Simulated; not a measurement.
# Sc8Ge7Au8, PBE: a self-consistent calculation at fixed positions

Program: an electronic-structure code (development build), plane waves with its own PAW datasets. The cell is a crystal's, with a point defect. It was generated, and needn't be a real material.

## Input

Lengths are in Å, energies in eV and positions fractional. Keys for the starting density, mixing and convergence are left out.

```yaml
crystal:
  lattice:
    - [6.503477, 3.771296, -0.008446]
    - [-4.318213, 7.512388, 0.015063]
    - [2.159491, 3.770235, 6.884296]
  atoms:
    - { symbol: Sc, position: [0.49703, 0.745279, 0.006348] }
    - { symbol: Sc, position: [0.516178, 0.233263, 0.003243] }
    - { symbol: Sc, position: [0.971611, 0.007612, 0.024298] }
    - { symbol: Sc, position: [0.038234, 0.497562, 0.974143] }
    - { symbol: Sc, position: [0.254844, 0.626658, 0.488384] }
    - { symbol: Sc, position: [0.238218, 0.07804, 0.503017] }
    - { symbol: Sc, position: [0.742955, 0.862503, 0.49266] }
    - { symbol: Sc, position: [0.72614, 0.390119, 0.482125] }
    - { symbol: Ge, position: [0.025072, 0.191969, 0.282045] }
    - { symbol: Ge, position: [0.50644, 0.932052, 0.308605] }
    - { symbol: Ge, position: [0.541032, 0.419958, 0.285418] }
    - { symbol: Ge, position: [0.431206, 0.564234, 0.826117] }
    - { symbol: Ge, position: [0.423844, 0.050751, 0.832756] }
    - { symbol: Ge, position: [0.923254, 0.274219, 0.798533] }
    - { symbol: Ge, position: [0.96167, 0.794837, 0.81458] }
    - { symbol: Au, position: [0.312302, 0.290947, 0.688271] }
    - { symbol: Au, position: [0.321648, 0.842177, 0.702349] }
    - { symbol: Au, position: [0.78835, 0.061271, 0.7289] }
    - { symbol: Au, position: [0.809587, 0.574864, 0.687364] }
    - { symbol: Au, position: [0.23869, 0.446931, 0.186657] }
    - { symbol: Au, position: [0.204945, 0.95103, 0.2155] }
    - { symbol: Au, position: [0.744761, 0.205821, 0.172904] }
    - { symbol: Au, position: [0.729519, 0.691897, 0.203975] }
kpoints:
  mp_grid: { grid: [3, 2, 3], shift: [0.0, 0.5, 0.0] }
magnetization:
  spin_polarized: false
scf:
  occupations: { method: fermi_dirac, width: 0.0565 }
  lower_state_search: "off"
hamiltonian:
  pseudopotentials: { kind: paw }
  xc: pbe
basis:
  ecutwfc: 420
```

## Result

- Free energy: -152358.0539 eV per cell, -6624.2632 eV per atom (its zero depends on the PAW datasets)
- Energy extrapolated to zero smearing: -152358.0074 eV per cell
- Valence electrons: 338
- k-points at the start of the run: 9
- Spin: not polarised

Electrons near each atom are the smooth valence density's integral over a sphere (radii in Å: Sc 1.40, Ge 1.40, Au 1.40). The spheres may overlap, only waves up to 11 Å⁻¹ are summed, and the values aren't ionic charges.

| Atom | Electrons |
|---|---|
| Sc 1 | 9.55 |
| Sc 2 | 9.66 |
| Sc 3 | 9.69 |
| Sc 4 | 9.59 |
| Sc 5 | 9.36 |
| Sc 6 | 9.70 |
| Sc 7 | 9.47 |
| Sc 8 | 9.50 |
| Ge 9 | 13.14 |
| Ge 10 | 13.20 |
| Ge 11 | 13.20 |
| Ge 12 | 13.25 |
| Ge 13 | 13.31 |
| Ge 14 | 13.24 |
| Ge 15 | 13.14 |
| Au 16 | 18.02 |
| Au 17 | 18.19 |
| Au 18 | 18.06 |
| Au 19 | 17.93 |
| Au 20 | 18.06 |
| Au 21 | 18.04 |
| Au 22 | 18.24 |
| Au 23 | 18.01 |

Long-wave Fourier components of the smooth valence density, as its integral over the cell times exp(-iG·r), in electrons:

| h k l | d, Å | Re | Im |
|---|---|---|---|
| 0 1 0 | 8.257 | 13.0 | -11.2 |
| 0 0 1 | 6.885 | 13.9 | 7.89 |
| 1 0 0 | 6.605 | -13.8 | 1.50 |
| 1 0 1 | 6.592 | 7.74 | 10.2 |
| 0 1 1 | 6.312 | -11.7 | -2.51 |
| 1 1 1 | 5.572 | -4.89 | 4.22 |
| 1 -1 0 | 5.556 | 4.50 | 4.19 |
| 1 1 0 | 4.835 | 7.16 | -16.4 |
| 1 -1 1 | 4.814 | 3.96 | -1.52 |
| 0 1 -1 | 4.641 | 9.40 | -6.70 |
| 0 2 1 | 4.137 | 10.9 | -21.0 |
| 0 2 0 | 4.129 | 6.90 | 2.03 |
| 1 1 2 | 3.958 | -0.60 | 20.0 |
| 1 -1 -1 | 3.958 | -11.9 | 22.9 |

This state isn't known to be the ground state.
